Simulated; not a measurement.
# Pd4Pb2La4, PBE: a self-consistent calculation at fixed positions

Program: an electronic-structure code (development build), plane waves with its own PAW datasets. The cell matches entry 1532870 of the Crystallography Open Database, at 1.022 times its volume per atom.

## Input

Lengths are in Å, energies in eV and positions fractional. Keys for the starting density, mixing and convergence are left out.

```yaml
crystal:
  lattice:
    - [8.008702, 0.0, 0.0]
    - [0.0, 8.008702, 0.0]
    - [0.0, 0.0, 3.962198]
  atoms:
    - { symbol: Pd, position: [0.3767, 0.8767, 0.0] }
    - { symbol: Pd, position: [0.1233, 0.3767, 0.0] }
    - { symbol: Pd, position: [0.6233, 0.1233, 0.0] }
    - { symbol: Pd, position: [0.8767, 0.6233, 0.0] }
    - { symbol: Pb, position: [0.0, 0.0, 0.0] }
    - { symbol: Pb, position: [0.5, 0.5, 0.0] }
    - { symbol: La, position: [0.1778, 0.6778, 0.5] }
    - { symbol: La, position: [0.3222, 0.1778, 0.5] }
    - { symbol: La, position: [0.8222, 0.3222, 0.5] }
    - { symbol: La, position: [0.6778, 0.8222, 0.5] }
kpoints:
  mp_grid: { grid: [3, 3, 5], shift: [0.5, 0.5, 0.5] }
magnetization:
  spin_polarized: false
scf:
  occupations: { method: gaussian, width: 0.0171 }
  lower_state_search: "off"
hamiltonian:
  pseudopotentials: { kind: paw }
  xc: pbe
basis:
  ecutwfc: 420
```

## Result

- Free energy: -76712.9970 eV per cell, -7671.2997 eV per atom (its zero depends on the PAW datasets)
- Energy extrapolated to zero smearing: -76712.9958 eV per cell
- Valence electrons: 144
- k-points at the start of the run: 9
- Spin: not polarised

Electrons near each atom are the smooth valence density's integral over a sphere (radii in Å: Pd 1.40, Pb 1.40, La 1.40). The spheres may overlap, only waves up to 11 Å⁻¹ are summed, and the values aren't ionic charges.

| Atom | Electrons |
|---|---|
| Pd 1 | 17.32 |
| Pd 2 | 17.32 |
| Pd 3 | 17.32 |
| Pd 4 | 17.32 |
| Pb 5 | 12.07 |
| Pb 6 | 12.07 |
| La 7 | 8.22 |
| La 8 | 8.22 |
| La 9 | 8.22 |
| La 10 | 8.22 |

Long-wave Fourier components of the smooth valence density, as its integral over the cell times exp(-iG·r), in electrons:

| h k l | d, Å | Re | Im |
|---|---|---|---|
| 1 1 0 | 5.663 | -15.5 | 0.00 |
| 1 -1 0 | 5.663 | -15.5 | 0.00 |
| 0 2 0 | 4.004 | 5.78 | 0.00 |
| 2 0 0 | 4.004 | 5.78 | 0.00 |
| 0 0 1 | 3.962 | 51.5 | 0.00 |
| 1 2 0 | 3.582 | 22.2 | 0.00 |
| 1 -2 0 | 3.582 | -22.2 | 0.00 |
| 2 1 0 | 3.582 | -22.2 | 0.00 |
| 2 -1 0 | 3.582 | 22.2 | 0.00 |
| 1 1 1 | 3.247 | -5.61 | 0.00 |
| 1 1 -1 | 3.247 | -5.61 | 0.00 |
| 1 -1 1 | 3.247 | -5.61 | 0.00 |
| 1 -1 -1 | 3.247 | -5.61 | 0.00 |
| 2 2 0 | 2.832 | 19.6 | 0.00 |

This state isn't known to be the ground state.
